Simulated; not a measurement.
# Ti2O2Br2P, PBEsol: a self-consistent calculation at fixed positions

Program: an electronic-structure code (development build), plane waves with its own PAW datasets. The cell is a crystal's, with a point defect. It was generated, and needn't be a real material.

## Input

Lengths are in Å, energies in eV and positions fractional. Keys for the starting density, mixing and convergence are left out.

```yaml
crystal:
  lattice:
    - [3.907038, 0.001928, 0.000854]
    - [0.001775, 3.599091, 0.001]
    - [0.001924, 0.002446, 8.802479]
  atoms:
    - { symbol: Ti, position: [0.273237, 0.791819, 0.102824], spin: 1, spin_axis: [1.0, 0.0, 0.0] }
    - { symbol: Ti, position: [0.751182, 0.265604, 0.893581], spin: 1, spin_axis: [-0.5, 0.86602, 0.0] }
    - { symbol: O, position: [0.259426, 0.300995, 0.935804] }
    - { symbol: O, position: [0.70051, 0.752991, 0.043315] }
    - { symbol: Br, position: [0.227211, 0.237377, 0.346327] }
    - { symbol: Br, position: [0.756277, 0.791105, 0.684529] }
    - { symbol: P, position: [0.838351, 0.736761, 0.402657] }
kpoints:
  mp_grid: { grid: [5, 5, 2], shift: [0.0, 0.5, 0.0] }
magnetization:
  noncollinear: true
  spin_orbit: false
scf:
  occupations: { method: gaussian, width: 0.0435 }
hamiltonian:
  pseudopotentials: { kind: paw }
  xc: pbesol
total_charge: -1
basis:
  ecutwfc: 420
```

## Result

- Free energy: -12275.6563 eV per cell, -1753.6652 eV per atom (its zero depends on the PAW datasets)
- Energy extrapolated to zero smearing: -12275.6548 eV per cell
- Valence electrons: 56
- k-points at the start of the run: 26
- Spin: spinor wavefunctions
- Total spin moment of the cell: about (-0.7, 0.4, 0.0) μB

Electrons near each atom are the smooth valence density's integral over a sphere (radii in Å: Ti 1.40, O 0.95, Br 1.40, P 1.39). The spheres may overlap, only waves up to 11 Å⁻¹ are summed, and the values aren't ionic charges. The spin moments are the program's own, under a smooth weight round each atom that overlaps its neighbours', so an atom can show some of a neighbour's spin and they needn't add up to the total.

| Atom | Electrons | Spin moment (x, y, z), μB |
|---|---|---|
| Ti 1 | 11.44 | 0.19, -0.11, 0.00 |
| Ti 2 | 11.33 | -0.68, 0.40, 0.00 |
| O 3 | 5.70 | -0.04, 0.02, 0.00 |
| O 4 | 5.77 | -0.04, 0.02, 0.00 |
| Br 5 | 6.29 | -0.01, 0.00, 0.00 |
| Br 6 | 6.29 | -0.02, 0.01, 0.00 |
| P 7 | 4.54 | -0.01, 0.01, 0.00 |

Long-wave Fourier components of the smooth valence density, as its integral over the cell times exp(-iG·r), in electrons:

| h k l | d, Å | Re | Im |
|---|---|---|---|
| 0 0 1 | 8.803 | 18.8 | -1.05 |
| 0 0 2 | 4.401 | 9.04 | 5.08 |
| 1 0 0 | 3.907 | -0.93 | 2.33 |
| 0 1 0 | 3.599 | 0.94 | 2.49 |
| 1 0 1 | 3.572 | -16.0 | -1.09 |
| 1 0 -1 | 3.571 | 7.95 | -1.19 |
| 0 1 1 | 3.332 | 7.39 | -2.50 |
| 0 1 -1 | 3.331 | -8.59 | 0.76 |
| 0 0 3 | 2.934 | 4.58 | -2.40 |
| 1 0 2 | 2.922 | -6.82 | 2.39 |
| 1 0 -2 | 2.921 | 3.82 | -2.88 |
| 0 1 2 | 2.787 | 19.6 | -3.04 |
| 0 1 -2 | 2.785 | -21.8 | 4.52 |
| 1 1 0 | 2.648 | -0.43 | -2.22 |

This state isn't known to be the ground state.
